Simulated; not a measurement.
# HgSe4Cd, PBE: a self-consistent calculation at fixed positions

Program: an electronic-structure code (development build), plane waves with its own PAW datasets. The cell is a known structure type with other elements put in, then strained and with its atoms displaced. It was generated, and needn't be a real material.

## Input

Lengths are in Å, energies in eV and positions fractional. Keys for the starting density, mixing and convergence are left out.

```yaml
crystal:
  lattice:
    - [-0.0319, -0.043457, 4.548339]
    - [6.198528, -6.137195, 2.28949]
    - [6.189339, 6.096106, -2.374066]
  atoms:
    - { symbol: Hg, position: [0.939799, 0.004692, 0.997019] }
    - { symbol: Se, position: [0.404329, 0.030661, 0.272353] }
    - { symbol: Se, position: [0.610989, 0.271148, 0.9772] }
    - { symbol: Se, position: [0.143154, 0.992955, 0.733517] }
    - { symbol: Se, position: [0.800347, 0.734557, 0.016663] }
    - { symbol: Cd, position: [0.749515, 0.506029, 0.480133] }
kpoints:
  mp_grid: { grid: [4, 2, 2], shift: [0.5, 0.0, 0.5] }
magnetization:
  spin_polarized: false
scf:
  occupations: { method: fermi_dirac }
  lower_state_search: "off"
hamiltonian:
  pseudopotentials: { kind: paw }
  xc: pbe
basis:
  ecutwfc: 420
```

## Result

- Free energy: -43937.3723 eV per cell, -7322.8954 eV per atom (its zero depends on the PAW datasets)
- Energy extrapolated to zero smearing: -43937.0647 eV per cell
- Valence electrons: 104
- k-points at the start of the run: 8
- Spin: not polarised

Electrons near each atom are the smooth valence density's integral over a sphere (radii in Å: Hg 1.40, Se 1.40, Cd 1.40). The spheres may overlap, only waves up to 11 Å⁻¹ are summed, and the values aren't ionic charges.

| Atom | Electrons |
|---|---|
| Hg 1 | 18.55 |
| Se 2 | 14.53 |
| Se 3 | 14.67 |
| Se 4 | 14.55 |
| Se 5 | 14.57 |
| Cd 6 | 18.52 |

Long-wave Fourier components of the smooth valence density, as its integral over the cell times exp(-iG·r), in electrons:

| h k l | d, Å | Re | Im |
|---|---|---|---|
| 0 1 0 | 8.718 | 26.5 | -2.01 |
| 0 0 1 | 8.658 | 26.4 | -1.35 |
| 0 1 1 | 6.193 | 28.8 | 1.98 |
| 0 1 -1 | 6.094 | 28.2 | -3.47 |
| 0 2 0 | 4.359 | 31.4 | -4.97 |
| 0 0 2 | 4.329 | 31.2 | 6.49 |
| 1 0 -1 | 4.288 | 4.49 | -4.74 |
| 1 1 -1 | 4.287 | 11.3 | 11.3 |
| 1 1 0 | 4.250 | 7.53 | -14.1 |
| 1 0 0 | 4.234 | 5.81 | 24.9 |
| 0 2 1 | 3.919 | -34.1 | 0.48 |
| 0 1 2 | 3.902 | -20.2 | -0.50 |
| 0 2 -1 | 3.868 | -20.9 | 2.83 |
| 0 1 -2 | 3.853 | -33.4 | 4.81 |

This state isn't known to be the ground state.
